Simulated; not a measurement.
# Tl2Na2, a composed functional: a self-consistent calculation at fixed positions

Program: an electronic-structure code (development build), plane waves with its own PAW datasets. The cell is a slab in vacuum. It was generated, and needn't be a real material.

## Input

Lengths are in Å, energies in eV and positions fractional. Keys for the starting density, mixing and convergence are left out.

```yaml
crystal:
  lattice:
    - [5.366884, 0.0, 0.0]
    - [2.654459, -4.614722, 0.0]
    - [0.0, 0.0, 20.14407514]
  atoms:
    - { symbol: Tl, position: [0.616203, 0.626668, 0.46988671] }
    - { symbol: Tl, position: [0.963365, 0.964196, 0.52849957] }
    - { symbol: Na, position: [0.32197, 0.293758, 0.5780397] }
    - { symbol: Na, position: [0.273543, 0.306252, 0.4219603] }
kpoints:
  mp_grid: { grid: [4, 4, 1], shift: [0.5, 0.5, 0.0] }
magnetization:
  spin_polarized: false
scf:
  occupations: { method: fermi_dirac }
  lower_state_search: "off"
hamiltonian:
  pseudopotentials: { kind: paw }
  xc: { exchange: { rpbe: 0.52, b88: 0.48 }, correlation: lda }
efield:
  axis: 3
  dipole_correction: true
  amplitude: 0.199
basis:
  ecutwfc: 420
```

## Result

- Free energy: -26137.8873 eV per cell, -6534.4718 eV per atom (its zero depends on the PAW datasets)
- Energy extrapolated to zero smearing: -26137.8509 eV per cell
- Valence electrons: 44
- k-points at the start of the run: 8
- Spin: not polarised

Electrons near each atom are the smooth valence density's integral over a sphere (radii in Å: Tl 1.40, Na 1.40). The spheres may overlap, only waves up to 11 Å⁻¹ are summed, and the values aren't ionic charges.

| Atom | Electrons |
|---|---|
| Tl 1 | 11.28 |
| Tl 2 | 11.28 |
| Na 3 | 8.21 |
| Na 4 | 8.22 |

Long-wave Fourier components of the smooth valence density, as its integral over the cell times exp(-iG·r), in electrons:

| h k l | d, Å | Re | Im |
|---|---|---|---|
| 0 0 1 | 20.144 | -40.9 | -0.17 |
| 0 0 2 | 10.072 | 32.5 | 0.28 |
| 0 0 3 | 6.715 | -21.0 | -0.31 |
| 0 0 4 | 5.036 | 9.25 | 0.29 |
| 1 0 0 | 4.652 | -2.19 | -5.50 |
| 1 1 0 | 4.627 | -3.06 | 3.20 |
| 0 1 0 | 4.615 | -1.98 | -5.19 |
| 1 0 1 | 4.533 | 2.20 | 6.06 |
| 1 0 -1 | 4.533 | 1.21 | 2.05 |
| 1 1 1 | 4.509 | -1.34 | -0.42 |
| 1 1 -1 | 4.509 | 5.07 | -4.25 |
| 0 1 1 | 4.498 | 2.48 | 6.95 |
| 0 1 -1 | 4.498 | 0.49 | 0.55 |
| 1 0 2 | 4.223 | -1.39 | -4.07 |

This state isn't known to be the ground state.
